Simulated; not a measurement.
# Pb2Ni12O16, r2SCAN: a self-consistent calculation at fixed positions

Program: an electronic-structure code (development build), plane waves with its own PAW datasets. The cell is a crystal's, with a point defect. It was generated, and needn't be a real material.

## Input

Lengths are in Å, energies in eV and positions fractional. Keys for the starting density, mixing and convergence are left out.

```yaml
crystal:
  lattice:
    - [-4.532837, 9.014332, 4.426897]
    - [4.484113, -0.052217, 4.482607]
    - [4.459722, 4.484522, -0.027827]
  atoms:
    - { symbol: Pb, position: [0.001823, 0.999177, 0.992706] }
    - { symbol: Ni, position: [0.501288, 0.494823, 0.004482] }
    - { symbol: Pb, position: [0.994969, 0.997084, 0.512235] }
    - { symbol: Ni, position: [0.497604, 0.503619, 0.501342] }
    - { symbol: Ni, position: [0.25103, 0.748644, 0.008096] }
    - { symbol: Ni, position: [0.751557, 0.250854, 0.003351] }
    - { symbol: Ni, position: [0.246259, 0.249836, 0.999589] }
    - { symbol: Ni, position: [0.750982, 0.746386, 0.000696] }
    - { symbol: Ni, position: [0.002418, 0.498527, 0.495715] }
    - { symbol: Ni, position: [0.501481, 0.995542, 0.502944] }
    - { symbol: Ni, position: [0.24947, 0.250862, 0.503461] }
    - { symbol: Ni, position: [0.747621, 0.752075, 0.507065] }
    - { symbol: Ni, position: [0.000358, 0.502, 0.998686] }
    - { symbol: Ni, position: [0.497446, 0.997691, 0.006611] }
    - { symbol: O, position: [0.069686, 0.217244, 0.148611] }
    - { symbol: O, position: [0.577931, 0.725034, 0.135332] }
    - { symbol: O, position: [0.215697, 0.081698, 0.845821] }
    - { symbol: O, position: [0.716409, 0.565625, 0.853177] }
    - { symbol: O, position: [0.069703, 0.211709, 0.570256] }
    - { symbol: O, position: [0.571815, 0.723181, 0.568791] }
    - { symbol: O, position: [0.424808, 0.861628, 0.856871] }
    - { symbol: O, position: [0.931789, 0.371839, 0.848139] }
    - { symbol: O, position: [0.280498, 0.427961, 0.145584] }
    - { symbol: O, position: [0.784382, 0.934525, 0.137153] }
    - { symbol: O, position: [0.430253, 0.277555, 0.858838] }
    - { symbol: O, position: [0.93022, 0.786587, 0.852903] }
    - { symbol: O, position: [0.076146, 0.634724, 0.147767] }
    - { symbol: O, position: [0.570666, 0.1314, 0.156215] }
    - { symbol: O, position: [0.430287, 0.277483, 0.440039] }
    - { symbol: O, position: [0.926742, 0.789428, 0.427191] }
kpoints:
  mp_grid: { grid: [2, 4, 4], shift: [0.5, 0.0, 0.5] }
magnetization:
  spin_polarized: false
scf:
  occupations: { method: fermi_dirac }
  lower_state_search: "off"
hamiltonian:
  pseudopotentials: { kind: paw }
  xc: r2scan
total_charge: -1
basis:
  ecutwfc: 500
```

## Result

- Free energy: -103051.8439 eV per cell, -3435.0615 eV per atom (its zero depends on the PAW datasets)
- Energy extrapolated to zero smearing: -103051.5890 eV per cell
- Valence electrons: 341
- k-points at the start of the run: 16
- Spin: not polarised

Electrons near each atom are the smooth valence density's integral over a sphere (radii in Å: Pb 1.40, Ni 1.38, O 0.95). The spheres may overlap, only waves up to 11 Å⁻¹ are summed, and the values aren't ionic charges.

| Atom | Electrons |
|---|---|
| Pb 1 | 12.35 |
| Ni 2 | 17.26 |
| Pb 3 | 13.67 |
| Ni 4 | 18.38 |
| Ni 5 | 18.58 |
| Ni 6 | 18.52 |
| Ni 7 | 18.52 |
| Ni 8 | 18.59 |
| Ni 9 | 18.60 |
| Ni 10 | 18.74 |
| Ni 11 | 18.58 |
| Ni 12 | 18.54 |
| Ni 13 | 18.65 |
| Ni 14 | 18.55 |
| O 15 | 5.90 |
| O 16 | 5.72 |
| O 17 | 5.80 |
| O 18 | 5.76 |
| O 19 | 5.99 |
| O 20 | 5.75 |
| O 21 | 5.74 |
| O 22 | 5.79 |
| O 23 | 5.73 |
| O 24 | 5.76 |
| O 25 | 5.71 |
| O 26 | 6.02 |
| O 27 | 5.81 |
| O 28 | 5.74 |
| O 29 | 5.71 |
| O 30 | 5.91 |

Long-wave Fourier components of the smooth valence density, as its integral over the cell times exp(-iG·r), in electrons:

| h k l | d, Å | Re | Im |
|---|---|---|---|
| 1 0 0 | 10.368 | -8.38 | -0.26 |
| 1 0 1 | 5.434 | 0.18 | 1.49 |
| 0 1 0 | 5.432 | -9.91 | 0.41 |
| 0 1 1 | 5.388 | -0.85 | 0.78 |
| 1 -1 0 | 5.227 | 41.0 | 2.01 |
| 0 0 1 | 5.189 | 52.2 | 0.69 |
| 2 0 0 | 5.184 | 42.2 | -0.90 |
| 1 1 1 | 5.147 | 52.8 | -1.37 |
| 2 0 1 | 4.508 | -52.0 | 0.61 |
| 1 -1 -1 | 4.484 | -51.8 | -6.70 |
| 1 1 0 | 4.482 | -63.5 | -0.35 |
| 2 -1 0 | 4.155 | -9.47 | 1.04 |
| 1 0 -1 | 4.116 | 1.37 | -1.54 |
| 2 1 1 | 4.094 | -0.83 | 0.84 |

This state isn't known to be the ground state.
